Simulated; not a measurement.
# La4Bi4, PBE: a self-consistent calculation at fixed positions

Program: an electronic-structure code (development build), plane waves with its own PAW datasets. The cell is strained, with displaced atoms. It was generated, and needn't be a real material.

## Input

Lengths are in Å, energies in eV and positions fractional. Keys for the starting density, mixing and convergence are left out.

```yaml
crystal:
  lattice:
    - [-3.125398, 3.124933, 6.670325]
    - [3.346024, -3.225117, 6.83073]
    - [3.355067, 3.294381, 0.03011]
  atoms:
    - { symbol: La, position: [0.994869, 0.012155, 0.985271] }
    - { symbol: La, position: [0.016361, 0.493753, 0.502484] }
    - { symbol: La, position: [0.49145, 0.003646, 0.511511] }
    - { symbol: La, position: [0.499116, 0.504265, 0.012695] }
    - { symbol: Bi, position: [0.248865, 0.25505, 0.011009] }
    - { symbol: Bi, position: [0.249417, 0.736412, 0.560795] }
    - { symbol: Bi, position: [0.745531, 0.248275, 0.509097] }
    - { symbol: Bi, position: [0.728072, 0.759705, 0.007599] }
kpoints:
  mp_grid: { grid: [3, 3, 4], shift: [0.0, 0.5, 0.5] }
magnetization:
  spin_polarized: false
scf:
  occupations: { method: fermi_dirac }
  lower_state_search: "off"
hamiltonian:
  pseudopotentials: { kind: paw }
  xc: pbe
basis:
  ecutwfc: 420
```

## Result

- Free energy: -74594.5700 eV per cell, -9324.3212 eV per atom (its zero depends on the PAW datasets)
- Energy extrapolated to zero smearing: -74594.5516 eV per cell
- Valence electrons: 104
- k-points at the start of the run: 18
- Spin: not polarised

Electrons near each atom are the smooth valence density's integral over a sphere (radii in Å: La 1.40, Bi 1.40). The spheres may overlap, only waves up to 11 Å⁻¹ are summed, and the values aren't ionic charges.

| Atom | Electrons |
|---|---|
| La 1 | 8.17 |
| La 2 | 8.17 |
| La 3 | 8.19 |
| La 4 | 8.20 |
| Bi 5 | 13.08 |
| Bi 6 | 13.07 |
| Bi 7 | 13.05 |
| Bi 8 | 13.02 |

Long-wave Fourier components of the smooth valence density, as its integral over the cell times exp(-iG·r), in electrons:

| h k l | d, Å | Re | Im |
|---|---|---|---|
| 0 1 0 | 7.645 | -0.63 | -1.07 |
| 1 0 0 | 7.406 | -2.12 | -1.28 |
| 1 1 0 | 6.747 | -0.01 | 0.71 |
| 0 0 1 | 4.701 | 0.77 | 4.29 |
| 1 -1 0 | 4.530 | -0.14 | 4.76 |
| 1 2 0 | 4.085 | -0.60 | -0.78 |
| 0 1 1 | 4.045 | -2.45 | 1.87 |
| 1 0 -1 | 3.984 | -4.14 | -0.47 |
| 2 1 0 | 3.975 | 2.69 | 1.77 |
| 0 1 -1 | 3.965 | 4.35 | -0.20 |
| 1 0 1 | 3.954 | 1.93 | 0.99 |
| 1 1 1 | 3.879 | -17.1 | 2.77 |
| 1 1 -1 | 3.835 | -16.3 | -7.33 |
| 0 2 0 | 3.822 | -17.3 | -1.04 |

This state isn't known to be the ground state.
